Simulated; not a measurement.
# Tb4Ge7SiNi4, r2SCAN: a self-consistent calculation at fixed positions

Program: an electronic-structure code (development build), plane waves with its own PAW datasets. The cell is a crystal's, with a point defect. It was generated, and needn't be a real material.

## Input

Lengths are in Å, energies in eV and positions fractional. Keys for the starting density, mixing and convergence are left out.

```yaml
crystal:
  lattice:
    - [0.100444, 8.747966, 0.094849]
    - [4.232961, 0.048831, 0.04049]
    - [2.088828, 4.309713, -8.100342]
  atoms:
    - { symbol: Tb, position: [0.790114, 0.308522, 0.404691] }
    - { symbol: Tb, position: [0.206362, 0.721194, 0.588866] }
    - { symbol: Tb, position: [0.749842, 0.503269, 0.004692] }
    - { symbol: Tb, position: [0.245021, 0.475487, 0.998638] }
    - { symbol: Ge, position: [0.927851, 0.900743, 0.157681] }
    - { symbol: Ge, position: [0.08352, 0.077449, 0.84297] }
    - { symbol: Si, position: [0.458091, 0.299164, 0.39173] }
    - { symbol: Ge, position: [0.151593, 0.292551, 0.386259] }
    - { symbol: Ge, position: [0.547464, 0.714931, 0.599899] }
    - { symbol: Ge, position: [0.858545, 0.708975, 0.613134] }
    - { symbol: Ge, position: [0.584115, 0.071984, 0.843339] }
    - { symbol: Ge, position: [0.432027, 0.906491, 0.156915] }
    - { symbol: Ni, position: [0.389121, 0.1319, 0.707978] }
    - { symbol: Ni, position: [0.895913, 0.140956, 0.706241] }
    - { symbol: Ni, position: [0.601001, 0.850978, 0.298724] }
    - { symbol: Ni, position: [0.103503, 0.85717, 0.293898] }
kpoints:
  mp_grid: { grid: [3, 5, 3], shift: [0.5, 0.0, 0.0] }
magnetization:
  spin_polarized: false
scf:
  occupations: { method: gaussian, width: 0.0644 }
  lower_state_search: standard
hamiltonian:
  pseudopotentials: { kind: paw }
  xc: r2scan
basis:
  ecutwfc: 500
```

## Result

- Free energy: -93956.0437 eV per cell, -5872.2527 eV per atom (its zero depends on the PAW datasets)
- Energy extrapolated to zero smearing: -93956.0269 eV per cell
- Valence electrons: 250
- k-points at the start of the run: 23
- Spin: not polarised

Electrons near each atom are the smooth valence density's integral over a sphere (radii in Å: Tb 1.40, Ge 1.40, Si 1.40, Ni 1.38). The spheres may overlap, only waves up to 11 Å⁻¹ are summed, and the values aren't ionic charges.

| Atom | Electrons |
|---|---|
| Tb 1 | 16.86 |
| Tb 2 | 16.87 |
| Tb 3 | 16.71 |
| Tb 4 | 16.69 |
| Ge 5 | 13.15 |
| Ge 6 | 13.15 |
| Si 7 | 3.31 |
| Ge 8 | 13.08 |
| Ge 9 | 13.03 |
| Ge 10 | 13.09 |
| Ge 11 | 12.98 |
| Ge 12 | 12.99 |
| Ni 13 | 17.83 |
| Ni 14 | 17.87 |
| Ni 15 | 17.90 |
| Ni 16 | 17.84 |

Long-wave Fourier components of the smooth valence density, as its integral over the cell times exp(-iG·r), in electrons:

| h k l | d, Å | Re | Im |
|---|---|---|---|
| 0 0 1 | 8.165 | -17.6 | 4.78 |
| 1 0 0 | 7.779 | 9.90 | 2.14 |
| 1 0 1 | 7.641 | -3.19 | -6.11 |
| 1 0 -1 | 4.666 | -8.20 | 2.48 |
| 1 0 2 | 4.578 | -2.15 | 7.46 |
| 2 0 1 | 4.372 | -31.2 | 4.53 |
| 0 1 0 | 4.115 | 33.0 | 11.7 |
| 0 0 2 | 4.083 | -23.3 | -7.64 |
| 0 1 1 | 4.078 | 24.3 | -5.99 |
| 2 0 0 | 3.889 | -6.08 | -8.00 |
| 1 1 1 | 3.843 | -11.4 | 8.44 |
| 2 0 2 | 3.821 | 9.02 | -13.5 |
| 1 -1 0 | 3.776 | -5.03 | 4.93 |
| 1 1 0 | 3.513 | -1.60 | -12.3 |

This state isn't known to be the ground state.
